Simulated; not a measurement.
# Er2Si4, PBE: a self-consistent calculation at fixed positions

Program: an electronic-structure code (development build), plane waves with its own PAW datasets. The cell is a known structure type with other elements put in, then strained and with its atoms displaced. It was generated, and needn't be a real material.

## Input

Lengths are in Å, energies in eV and positions fractional. Keys for the starting density, mixing and convergence are left out.

```yaml
crystal:
  lattice:
    - [0.075122, 3.905424, -0.129525]
    - [4.004235, 0.075122, 0.057615]
    - [1.948317, 2.195665, -6.440159]
  atoms:
    - { symbol: Er, position: [0.975372, 0.033739, 0.014887] }
    - { symbol: Er, position: [0.736604, 0.275418, 0.492257] }
    - { symbol: Si, position: [0.392164, 0.446274, 0.166885] }
    - { symbol: Si, position: [0.136557, 0.668322, 0.674253] }
    - { symbol: Si, position: [0.340108, 0.81729, 0.331869] }
    - { symbol: Si, position: [0.589325, 0.556025, 0.819213] }
kpoints:
  mp_grid: { grid: [5, 5, 3], shift: [0.5, 0.0, 0.5] }
magnetization:
  spin_polarized: false
scf:
  occupations: { method: fermi_dirac }
  lower_state_search: "off"
hamiltonian:
  pseudopotentials: { kind: paw }
  xc: pbe
basis:
  ecutwfc: 420
```

## Result

- Free energy: -26717.2518 eV per cell, -4452.8753 eV per atom (its zero depends on the PAW datasets)
- Energy extrapolated to zero smearing: -26716.7865 eV per cell
- Valence electrons: 60
- k-points at the start of the run: 38
- Spin: not polarised

Electrons near each atom are the smooth valence density's integral over a sphere (radii in Å: Er 1.40, Si 1.40). The spheres may overlap, only waves up to 11 Å⁻¹ are summed, and the values aren't ionic charges.

| Atom | Electrons |
|---|---|
| Er 1 | 20.23 |
| Er 2 | 20.24 |
| Si 3 | 3.98 |
| Si 4 | 4.06 |
| Si 5 | 4.02 |
| Si 6 | 4.05 |

Long-wave Fourier components of the smooth valence density, as its integral over the cell times exp(-iG·r), in electrons:

| h k l | d, Å | Re | Im |
|---|---|---|---|
| 0 0 1 | 6.392 | -0.16 | -2.64 |
| 0 1 0 | 3.852 | 9.96 | -16.7 |
| 1 0 1 | 3.798 | 15.4 | -12.5 |
| 0 1 1 | 3.785 | 15.1 | 8.40 |
| 1 0 0 | 3.661 | 12.2 | 15.9 |
| 0 0 2 | 3.196 | 26.9 | -1.44 |
| 1 0 2 | 2.975 | 11.8 | 13.6 |
| 0 1 -1 | 2.962 | 17.0 | 12.3 |
| 0 1 2 | 2.873 | 12.7 | -19.8 |
| 1 1 1 | 2.848 | -0.17 | -1.79 |
| 1 0 -1 | 2.786 | 14.1 | -10.6 |
| 1 -1 0 | 2.738 | -0.56 | 1.67 |
| 1 1 2 | 2.628 | 27.3 | -2.80 |
| 1 -1 1 | 2.580 | 26.8 | 7.39 |

This state isn't known to be the ground state.
